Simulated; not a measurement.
# Hg10Mn4, r2SCAN: a self-consistent calculation at fixed positions

Program: an electronic-structure code (development build), plane waves with its own PAW datasets. The cell matches entry 2310198 of the Crystallography Open Database, at 1.028 times its volume per atom.

## Input

Lengths are in Å, energies in eV and positions fractional. Keys for the starting density, mixing and convergence are left out.

```yaml
crystal:
  lattice:
    - [9.848346, 0.0, 0.0]
    - [0.0, 9.848346, 0.0]
    - [0.0, 0.0, 3.025851]
  atoms:
    - { symbol: Hg, position: [0.063, 0.204, 0.0] }
    - { symbol: Hg, position: [0.796, 0.063, 0.0] }
    - { symbol: Hg, position: [0.937, 0.796, 0.0] }
    - { symbol: Hg, position: [0.204, 0.937, 0.0] }
    - { symbol: Hg, position: [0.563, 0.296, 0.0] }
    - { symbol: Hg, position: [0.296, 0.437, 0.0] }
    - { symbol: Hg, position: [0.437, 0.704, 0.0] }
    - { symbol: Hg, position: [0.704, 0.563, 0.0] }
    - { symbol: Mn, position: [0.18, 0.68, 0.5] }
    - { symbol: Mn, position: [0.32, 0.18, 0.5] }
    - { symbol: Mn, position: [0.82, 0.32, 0.5] }
    - { symbol: Mn, position: [0.68, 0.82, 0.5] }
    - { symbol: Hg, position: [0.0, 0.5, 0.0] }
    - { symbol: Hg, position: [0.5, 0.0, 0.0] }
kpoints:
  mp_grid: { grid: [2, 2, 6], shift: [0.0, 0.0, 0.5] }
magnetization:
  spin_polarized: false
scf:
  occupations: { method: fermi_dirac }
  lower_state_search: "off"
hamiltonian:
  pseudopotentials: { kind: paw }
  xc: r2scan
basis:
  ecutwfc: 500
```

## Result

- Free energy: -153883.6899 eV per cell, -10991.6921 eV per atom (its zero depends on the PAW datasets)
- Energy extrapolated to zero smearing: -153883.4646 eV per cell
- Valence electrons: 260
- k-points at the start of the run: 9
- Spin: not polarised

Electrons near each atom are the smooth valence density's integral over a sphere (radii in Å: Hg 1.40, Mn 1.40). The spheres may overlap, only waves up to 11 Å⁻¹ are summed, and the values aren't ionic charges.

| Atom | Electrons |
|---|---|
| Hg 1 | 18.59 |
| Hg 2 | 18.59 |
| Hg 3 | 18.59 |
| Hg 4 | 18.59 |
| Hg 5 | 18.59 |
| Hg 6 | 18.59 |
| Hg 7 | 18.59 |
| Hg 8 | 18.59 |
| Mn 9 | 14.04 |
| Mn 10 | 14.04 |
| Mn 11 | 14.04 |
| Mn 12 | 14.04 |
| Hg 13 | 18.64 |
| Hg 14 | 18.64 |

Long-wave Fourier components of the smooth valence density, as its integral over the cell times exp(-iG·r), in electrons:

| h k l | d, Å | Re | Im |
|---|---|---|---|
| 1 1 0 | 6.964 | -8.20 | 0.00 |
| 1 -1 0 | 6.964 | -8.20 | 0.00 |
| 0 2 0 | 4.924 | -8.76 | 0.00 |
| 2 0 0 | 4.924 | -8.76 | 0.00 |
| 1 2 0 | 4.404 | -4.90 | 0.00 |
| 1 -2 0 | 4.404 | 4.90 | 0.00 |
| 2 1 0 | 4.404 | 4.90 | 0.00 |
| 2 -1 0 | 4.404 | -4.90 | 0.00 |
| 2 2 0 | 3.482 | -19.5 | 0.00 |
| 2 -2 0 | 3.482 | -19.5 | 0.00 |
| 1 3 0 | 3.114 | -39.2 | 0.00 |
| 1 -3 0 | 3.114 | -39.2 | 0.00 |
| 3 1 0 | 3.114 | -39.2 | 0.00 |
| 3 -1 0 | 3.114 | -39.2 | 0.00 |

This state isn't known to be the ground state.
